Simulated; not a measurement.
# Ba2O4K2Bi2, B3LYP: a self-consistent calculation at fixed positions

Program: an electronic-structure code (development build), plane waves with its own PAW datasets. The cell is a known structure type with other elements put in, at an estimated volume. It was generated, and needn't be a real material.

## Input

Lengths are in Å, energies in eV and positions fractional. Keys for the starting density, mixing and convergence are left out.

```yaml
crystal:
  lattice:
    - [6.124662, 0.0, 0.0]
    - [3.062331, -6.697966, 0.0]
    - [0.0, 0.0, -5.773874]
  atoms:
    - { symbol: Ba, position: [0.8711, 0.2578, 0.75] }
    - { symbol: Ba, position: [0.1289, 0.7422, 0.25] }
    - { symbol: O, position: [0.2839, 0.0, 0.0] }
    - { symbol: O, position: [0.7161, 0.0, 0.5] }
    - { symbol: O, position: [0.7161, 0.0, 0.0] }
    - { symbol: O, position: [0.2839, 0.0, 0.5] }
    - { symbol: K, position: [0.2468, 0.5064, 0.75] }
    - { symbol: K, position: [0.7532, 0.4936, 0.25] }
    - { symbol: Bi, position: [0.5694, 0.8612, 0.75] }
    - { symbol: Bi, position: [0.4306, 0.1388, 0.25] }
kpoints:
  mp_grid: { grid: [2, 2, 2], shift: [0, 0, 0] }
magnetization:
  spin_polarized: false
scf:
  occupations: { method: fermi_dirac }
hamiltonian:
  pseudopotentials: { kind: paw }
  xc: b3lyp
basis:
  ecutwfc: 420
```

## Result

The hybrid ran on the mesh above. Its free energy and density were then corrected to a 3×3×3 mesh, by adding the change that a BLYP run showed between the two meshes.

- Free energy: -42117.5629 eV per cell, -4211.7563 eV per atom (its zero depends on the PAW datasets)
- Valence electrons: 92
- k-points at the start of the run: 6
- Spin: not polarised

Electrons near each atom are the smooth valence density's integral over a sphere (radii in Å: Ba 1.40, O 0.95, K 1.40, Bi 1.40). The spheres may overlap, only waves up to 11 Å⁻¹ are summed, and the values aren't ionic charges.

| Atom | Electrons |
|---|---|
| Ba 1 | 7.37 |
| Ba 2 | 7.37 |
| O 3 | 5.69 |
| O 4 | 5.69 |
| O 5 | 5.69 |
| O 6 | 5.69 |
| K 7 | 7.94 |
| K 8 | 7.94 |
| Bi 9 | 12.94 |
| Bi 10 | 12.94 |

Long-wave Fourier components of the smooth valence density, as its integral over the cell times exp(-iG·r), in electrons:

| h k l | d, Å | Re | Im |
|---|---|---|---|
| 0 1 0 | 6.698 | 23.3 | 0.00 |
| 1 0 0 | 5.570 | -16.6 | 0.00 |
| 1 1 0 | 5.570 | -16.6 | 0.00 |
| 0 1 1 | 4.373 | -5.61 | 0.00 |
| 0 1 -1 | 4.373 | 5.61 | 0.00 |
| 1 0 1 | 4.009 | -3.87 | 0.00 |
| 1 0 -1 | 4.009 | 3.87 | 0.00 |
| 1 1 1 | 4.009 | 3.87 | 0.00 |
| 1 1 -1 | 4.009 | -3.87 | 0.00 |
| 1 2 0 | 3.608 | -16.3 | 0.00 |
| 1 -1 0 | 3.608 | -16.3 | 0.00 |
| 0 2 0 | 3.349 | 19.4 | 0.00 |
| 2 1 0 | 3.062 | 16.2 | 0.00 |
| 1 2 1 | 3.060 | 30.4 | 0.00 |

This state isn't known to be the ground state.
